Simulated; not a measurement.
# Ta12S2, r2SCAN: a self-consistent calculation at fixed positions

Program: an electronic-structure code (development build), plane waves with its own PAW datasets. The cell matches entry 1530057 of the Crystallography Open Database, at 1.039 times its volume per atom.

## Input

Lengths are in Å, energies in eV and positions fractional. Keys for the starting density, mixing and convergence are left out.

```yaml
crystal:
  lattice:
    - [5.310143, 0.0, 0.0]
    - [-1.113489, 4.084668, -6.323142]
    - [-2.494998, 3.393124, 6.323142]
  atoms:
    - { symbol: Ta, position: [0.9972, 0.7033, 0.6281] }
    - { symbol: Ta, position: [0.0028, 0.2967, 0.3719] }
    - { symbol: S, position: [0.926, 0.418, 0.704] }
    - { symbol: S, position: [0.074, 0.582, 0.296] }
    - { symbol: Ta, position: [0.1491, 0.1487, 0.7205] }
    - { symbol: Ta, position: [0.8509, 0.8513, 0.2795] }
    - { symbol: Ta, position: [0.2287, 0.6921, 0.0648] }
    - { symbol: Ta, position: [0.7713, 0.3079, 0.9352] }
    - { symbol: Ta, position: [0.5, 0.0, 0.0] }
    - { symbol: Ta, position: [0.4427, 0.4108, 0.2238] }
    - { symbol: Ta, position: [0.5573, 0.5892, 0.7762] }
    - { symbol: Ta, position: [0.0, 0.0, 0.0] }
    - { symbol: Ta, position: [0.4727, 0.138, 0.4254] }
    - { symbol: Ta, position: [0.5273, 0.862, 0.5746] }
kpoints:
  mp_grid: { grid: [4, 3, 3], shift: [0.5, 0.0, 0.0] }
magnetization:
  spin_polarized: false
scf:
  occupations: { method: gaussian, width: 0.134 }
  lower_state_search: "off"
hamiltonian:
  pseudopotentials: { kind: paw }
  xc: r2scan
basis:
  ecutwfc: 500
```

## Result

- Free energy: -121147.8768 eV per cell, -8653.4198 eV per atom (its zero depends on the PAW datasets)
- Energy extrapolated to zero smearing: -121147.8470 eV per cell
- Valence electrons: 168
- k-points at the start of the run: 18
- Spin: not polarised

Electrons near each atom are the smooth valence density's integral over a sphere (radii in Å: Ta 1.40, S 1.32). The spheres may overlap, only waves up to 11 Å⁻¹ are summed, and the values aren't ionic charges.

| Atom | Electrons |
|---|---|
| Ta 1 | 11.38 |
| Ta 2 | 11.38 |
| S 3 | 5.94 |
| S 4 | 5.94 |
| Ta 5 | 11.09 |
| Ta 6 | 11.09 |
| Ta 7 | 11.30 |
| Ta 8 | 11.30 |
| Ta 9 | 11.47 |
| Ta 10 | 11.05 |
| Ta 11 | 11.05 |
| Ta 12 | 11.49 |
| Ta 13 | 11.16 |
| Ta 14 | 11.16 |

Long-wave Fourier components of the smooth valence density, as its integral over the cell times exp(-iG·r), in electrons:

| h k l | d, Å | Re | Im |
|---|---|---|---|
| 0 1 0 | 6.589 | 8.24 | 0.00 |
| 0 1 -1 | 6.323 | 7.75 | 0.00 |
| 0 0 1 | 6.281 | 4.13 | 0.00 |
| 1 0 -1 | 4.939 | 3.18 | 0.00 |
| 1 0 0 | 4.747 | 3.76 | 0.00 |
| 1 -1 0 | 4.624 | -3.93 | 0.00 |
| 1 1 -1 | 4.039 | 1.42 | 0.00 |
| 1 -1 -1 | 3.870 | -5.87 | 0.00 |
| 0 2 -1 | 3.760 | -1.22 | 0.00 |
| 0 1 1 | 3.733 | -0.85 | 0.00 |
| 1 -1 1 | 3.593 | 0.40 | 0.00 |
| 0 1 -2 | 3.588 | 0.26 | 0.00 |
| 1 1 -2 | 3.425 | -6.95 | 0.00 |
| 1 1 0 | 3.370 | -1.72 | 0.00 |

This state isn't known to be the ground state.
